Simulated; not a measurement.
# F6PdMn, PBE: a self-consistent calculation at fixed positions

Program: an electronic-structure code (development build), plane waves with its own PAW datasets. The cell is a known structure type with other elements put in, then strained and with its atoms displaced. It was generated, and needn't be a real material.

## Input

Lengths are in Å, energies in eV and positions fractional. Keys for the starting density, mixing and convergence are left out.

```yaml
crystal:
  lattice:
    - [5.188232, -0.014116, 0.001035]
    - [-2.606341, 4.496692, 0.00277]
    - [0.009115, -2.989548, 4.802666]
  atoms:
    - { symbol: F, position: [0.272508, 0.896129, 0.748358] }
    - { symbol: F, position: [0.841506, 0.113596, 0.764216] }
    - { symbol: F, position: [0.617445, 0.509992, 0.734651] }
    - { symbol: F, position: [0.787583, 0.129703, 0.242575] }
    - { symbol: F, position: [0.097126, 0.878677, 0.265486] }
    - { symbol: F, position: [0.389501, 0.506637, 0.257736] }
    - { symbol: Pd, position: [0.015483, 0.038702, 0.033901] }
    - { symbol: Mn, position: [0.482028, 0.993251, 0.490778] }
kpoints:
  mp_grid: { grid: [4, 5, 4], shift: [0.5, 0.5, 0.0] }
magnetization:
  spin_polarized: false
scf:
  occupations: { method: fermi_dirac }
  lower_state_search: "off"
hamiltonian:
  pseudopotentials: { kind: paw }
  xc: pbe
basis:
  ecutwfc: 420
```

## Result

- Free energy: -15716.3691 eV per cell, -1964.5461 eV per atom (its zero depends on the PAW datasets)
- Energy extrapolated to zero smearing: -15716.2070 eV per cell
- Valence electrons: 75
- k-points at the start of the run: 40
- Spin: not polarised

Electrons near each atom are the smooth valence density's integral over a sphere (radii in Å: F 0.96, Pd 1.40, Mn 1.40). The spheres may overlap, only waves up to 11 Å⁻¹ are summed, and the values aren't ionic charges.

| Atom | Electrons |
|---|---|
| F 1 | 6.64 |
| F 2 | 6.65 |
| F 3 | 6.61 |
| F 4 | 6.78 |
| F 5 | 6.66 |
| F 6 | 6.68 |
| Pd 7 | 17.80 |
| Mn 8 | 14.39 |

Long-wave Fourier components of the smooth valence density, as its integral over the cell times exp(-iG·r), in electrons:

| h k l | d, Å | Re | Im |
|---|---|---|---|
| 0 0 1 | 4.805 | 1.12 | -3.67 |
| 1 -1 0 | 4.298 | 3.91 | 2.37 |
| 0 1 -1 | 4.285 | 3.10 | -2.26 |
| 1 0 0 | 4.281 | 1.69 | -0.93 |
| 1 -1 1 | 3.818 | 28.7 | -0.67 |
| 0 1 0 | 3.813 | 29.9 | -2.58 |
| 1 0 -1 | 3.804 | 29.6 | 6.82 |
| 1 -1 -1 | 2.814 | 14.5 | 7.73 |
| 1 0 1 | 2.810 | 16.4 | -4.07 |
| 0 1 -2 | 2.808 | 15.7 | -0.32 |
| 1 -2 1 | 2.599 | 7.25 | 1.54 |
| 2 -1 0 | 2.594 | 3.66 | 2.06 |
| 1 1 -1 | 2.587 | 6.16 | 2.59 |
| 1 -1 2 | 2.428 | -1.60 | -5.25 |

This state isn't known to be the ground state.
